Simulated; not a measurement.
# Li6Se3, a composed functional: a self-consistent calculation at fixed positions

Program: an electronic-structure code (development build), plane waves with its own PAW datasets. The cell is a slab in vacuum. It was generated, and needn't be a real material.

## Input

Lengths are in Å, energies in eV and positions fractional. Keys for the starting density, mixing and convergence are left out.

```yaml
crystal:
  lattice:
    - [4.183101, 0.0, 0.0]
    - [2.10656, 3.588788, 0.0]
    - [0.0, 0.0, 26.04958602]
  atoms:
    - { symbol: Li, position: [0.509292, 0.572398, 0.38962513] }
    - { symbol: Li, position: [0.890675, 0.919611, 0.53105765] }
    - { symbol: Li, position: [0.137431, 0.294217, 0.67369923] }
    - { symbol: Li, position: [0.818486, 0.8271, 0.32630077] }
    - { symbol: Li, position: [0.163018, 0.218153, 0.47128918] }
    - { symbol: Li, position: [0.527679, 0.588412, 0.60163057] }
    - { symbol: Se, position: [0.178796, 0.167415, 0.34847159] }
    - { symbol: Se, position: [0.508815, 0.5353, 0.49886631] }
    - { symbol: Se, position: [0.844849, 0.886982, 0.63016445] }
kpoints:
  mp_grid: { grid: [5, 5, 1], shift: [0.5, 0.5, 0.0] }
magnetization:
  spin_polarized: false
scf:
  occupations: { method: fermi_dirac }
  lower_state_search: "off"
hamiltonian:
  pseudopotentials: { kind: paw }
  xc: { exchange: { slater: 0.22, pbe: 0.78 }, correlation: lda }
efield:
  axis: 3
  dipole_correction: true
basis:
  ecutwfc: 420
```

## Result

- Free energy: -17687.4661 eV per cell, -1965.2740 eV per atom (its zero depends on the PAW datasets)
- Energy extrapolated to zero smearing: -17687.4656 eV per cell
- Valence electrons: 66
- k-points at the start of the run: 13
- Spin: not polarised

Electrons near each atom are the smooth valence density's integral over a sphere (radii in Å: Li 1.40, Se 1.40). The spheres may overlap, only waves up to 11 Å⁻¹ are summed, and the values aren't ionic charges.

| Atom | Electrons |
|---|---|
| Li 1 | 2.70 |
| Li 2 | 2.92 |
| Li 3 | 2.57 |
| Li 4 | 2.82 |
| Li 5 | 2.80 |
| Li 6 | 2.87 |
| Se 7 | 15.16 |
| Se 8 | 15.22 |
| Se 9 | 15.17 |

Long-wave Fourier components of the smooth valence density, as its integral over the cell times exp(-iG·r), in electrons:

| h k l | d, Å | Re | Im |
|---|---|---|---|
| 0 0 1 | 26.050 | -49.3 | -1.58 |
| 0 0 2 | 13.025 | 13.0 | -0.64 |
| 0 0 3 | 8.683 | 14.3 | 5.44 |
| 0 0 4 | 6.512 | -14.2 | -7.43 |
| 0 0 5 | 5.210 | -7.90 | 2.85 |
| 0 0 6 | 4.342 | 30.5 | 5.84 |
| 0 0 7 | 3.721 | -36.5 | -11.7 |
| 1 1 0 | 3.621 | 2.97 | -2.32 |
| 1 0 0 | 3.607 | 0.65 | 0.10 |
| 0 1 0 | 3.589 | 2.44 | 0.89 |
| 1 1 1 | 3.586 | -22.7 | 6.10 |
| 1 1 -1 | 3.586 | 8.24 | -2.38 |
| 1 0 1 | 3.573 | -10.1 | 0.14 |
| 1 0 -1 | 3.573 | 18.2 | -2.67 |

This state isn't known to be the ground state.
